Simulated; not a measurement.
# S2K2Cu2, PBE +U: a self-consistent calculation at fixed positions

Program: an electronic-structure code (development build), plane waves with its own PAW datasets. The cell is a known structure type with other elements put in, at an estimated volume. It was generated, and needn't be a real material.

## Input

Lengths are in Å, energies in eV and positions fractional. Keys for the starting density, mixing and convergence are left out.

```yaml
crystal:
  lattice:
    - [4.03938789, 0.0, 0.0]
    - [-2.01969444, 3.4982167, 0.0]
    - [0.0, 0.0, 9.21908248]
  atoms:
    - { symbol: S, position: [0.3333, 0.6667, 0.25] }
    - { symbol: S, position: [0.6666, 0.3333, 0.75] }
    - { symbol: K, position: [0.0, 0.0, 0.0] }
    - { symbol: K, position: [0.0, 0.0, 0.5] }
    - { symbol: Cu, position: [0.3333, 0.6667, 0.75] }
    - { symbol: Cu, position: [0.6666, 0.3333, 0.25] }
kpoints:
  mp_grid: { grid: [5, 5, 2], shift: [0.0, 0.0, 0.5] }
magnetization:
  spin_polarized: false
scf:
  occupations: { method: fermi_dirac }
hamiltonian:
  pseudopotentials: { kind: paw }
  xc: pbe
  hubbard:
    projectors: all-electron-ortho-atomic
    sites:
      - { species: Cu, l: d, u_eff: 1.44 }
      - { species: S, l: p, u_eff: 0.0 }
    v: [{ species: [Cu, S], l: [d, p], v: 1.21, r_cut: 2.798 }]
basis:
  ecutwfc: 420
```

## Result

- Free energy: -18134.0421 eV per cell, -3022.3403 eV per atom (its zero depends on the PAW datasets)
- Energy extrapolated to zero smearing: -18134.0413 eV per cell
- Valence electrons: 68
- k-points at the start of the run: 9
- Spin: not polarised

Electrons near each atom are the smooth valence density's integral over a sphere (radii in Å: S 1.32, K 1.40, Cu 1.40). The spheres may overlap, only waves up to 11 Å⁻¹ are summed, and the values aren't ionic charges.

| Atom | Electrons |
|---|---|
| S 1 | 5.39 |
| S 2 | 5.39 |
| K 3 | 7.86 |
| K 4 | 7.86 |
| Cu 5 | 18.61 |
| Cu 6 | 18.61 |

Long-wave Fourier components of the smooth valence density, as the integral over the cell of the density times exp(-iG·r), in electrons:

| h k l | d, Å | Re | Im |
|---|---|---|---|
| 0 0 2 | 4.609 | -28.9 | 0.00 |
| 0 1 0 | 3.498 | -7.38 | 0.00 |
| 1 0 0 | 3.498 | -7.39 | -0.01 |
| 1 -1 0 | 3.498 | -7.39 | -0.01 |
| 0 1 1 | 3.271 | -20.9 | 0.00 |
| 0 1 -1 | 3.271 | 20.9 | 0.00 |
| 1 0 1 | 3.271 | 20.9 | 0.01 |
| 1 0 -1 | 3.271 | -20.9 | -0.01 |
| 1 -1 1 | 3.271 | -20.9 | -0.01 |
| 1 -1 -1 | 3.271 | 20.9 | 0.01 |
| 0 1 2 | 2.787 | 25.8 | 0.00 |
| 0 1 -2 | 2.787 | 25.8 | 0.00 |
| 1 0 2 | 2.787 | 25.8 | 0.01 |
| 1 0 -2 | 2.787 | 25.8 | 0.01 |

This state isn't known to be the ground state.
